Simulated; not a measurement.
# CsTeAg5Se2, a composed functional: a self-consistent calculation at fixed positions

Program: an electronic-structure code (development build), plane waves with its own PAW datasets. The cell is a known structure type with other elements put in, at an estimated volume. It was generated, and needn't be a real material.

## Input

Lengths are in Å, energies in eV and positions fractional. Keys for the starting density, mixing and convergence are left out.

```yaml
crystal:
  lattice:
    - [4.368406, 0.0, 0.0]
    - [0.0, 4.368406, 0.0]
    - [0.0, 0.0, 11.447428]
  atoms:
    - { symbol: Cs, position: [0.5, 0.5, 0.5] }
    - { symbol: Te, position: [0.5, 0.5, 0.0] }
    - { symbol: Ag, position: [0.0, 0.0, 0.0] }
    - { symbol: Ag, position: [0.0, 0.5, 0.1962] }
    - { symbol: Ag, position: [0.5, 0.0, 0.1962] }
    - { symbol: Ag, position: [0.0, 0.5, 0.8038] }
    - { symbol: Ag, position: [0.5, 0.0, 0.8038] }
    - { symbol: Se, position: [0.0, 0.0, 0.32073] }
    - { symbol: Se, position: [0.0, 0.0, 0.67927] }
kpoints:
  mp_grid: { grid: [3, 3, 1], shift: [0, 0, 0] }
magnetization:
  spin_polarized: false
scf:
  occupations: { method: fermi_dirac }
hamiltonian:
  pseudopotentials: { kind: paw }
  xc:
    exchange: pbe
    correlation: pbe
    exx: { coeff: 0.264, omega: 0.121 }
basis:
  ecutwfc: 420
```

## Result

The hybrid ran on the mesh above. Its free energy and density were then corrected to a 4×4×2 mesh, by adding the change that a PBE run showed between the two meshes.

- Free energy: -61575.6814 eV per cell, -6841.7424 eV per atom (its zero depends on the PAW datasets)
- Valence electrons: 152
- k-points at the start of the run: 3
- Spin: not polarised

Electrons near each atom are the smooth valence density's integral over a sphere (radii in Å: Cs 1.40, Te 1.40, Ag 1.40, Se 1.40). The spheres may overlap, only waves up to 11 Å⁻¹ are summed, and the values aren't ionic charges.

| Atom | Electrons |
|---|---|
| Cs 1 | 6.74 |
| Te 2 | 14.07 |
| Ag 3 | 17.93 |
| Ag 4 | 18.06 |
| Ag 5 | 18.06 |
| Ag 6 | 18.06 |
| Ag 7 | 18.06 |
| Se 8 | 15.11 |
| Se 9 | 15.11 |

Long-wave Fourier components of the smooth valence density, as its integral over the cell times exp(-iG·r), in electrons:

| h k l | d, Å | Re | Im |
|---|---|---|---|
| 0 0 1 | 11.447 | 36.6 | 0.00 |
| 0 0 2 | 5.724 | -33.7 | 0.00 |
| 0 1 0 | 4.368 | 24.6 | 0.00 |
| 1 0 0 | 4.368 | 24.6 | 0.00 |
| 0 1 1 | 4.081 | -2.96 | 0.00 |
| 0 1 -1 | 4.081 | -2.96 | 0.00 |
| 1 0 1 | 4.081 | -2.96 | 0.00 |
| 1 0 -1 | 4.081 | -2.96 | 0.00 |
| 0 0 3 | 3.816 | -3.81 | 0.00 |
| 0 1 2 | 3.473 | -15.5 | 0.00 |
| 0 1 -2 | 3.473 | -15.5 | 0.00 |
| 1 0 2 | 3.473 | -15.5 | 0.00 |
| 1 0 -2 | 3.473 | -15.5 | 0.00 |
| 1 1 0 | 3.089 | -3.83 | 0.00 |

This state isn't known to be the ground state.
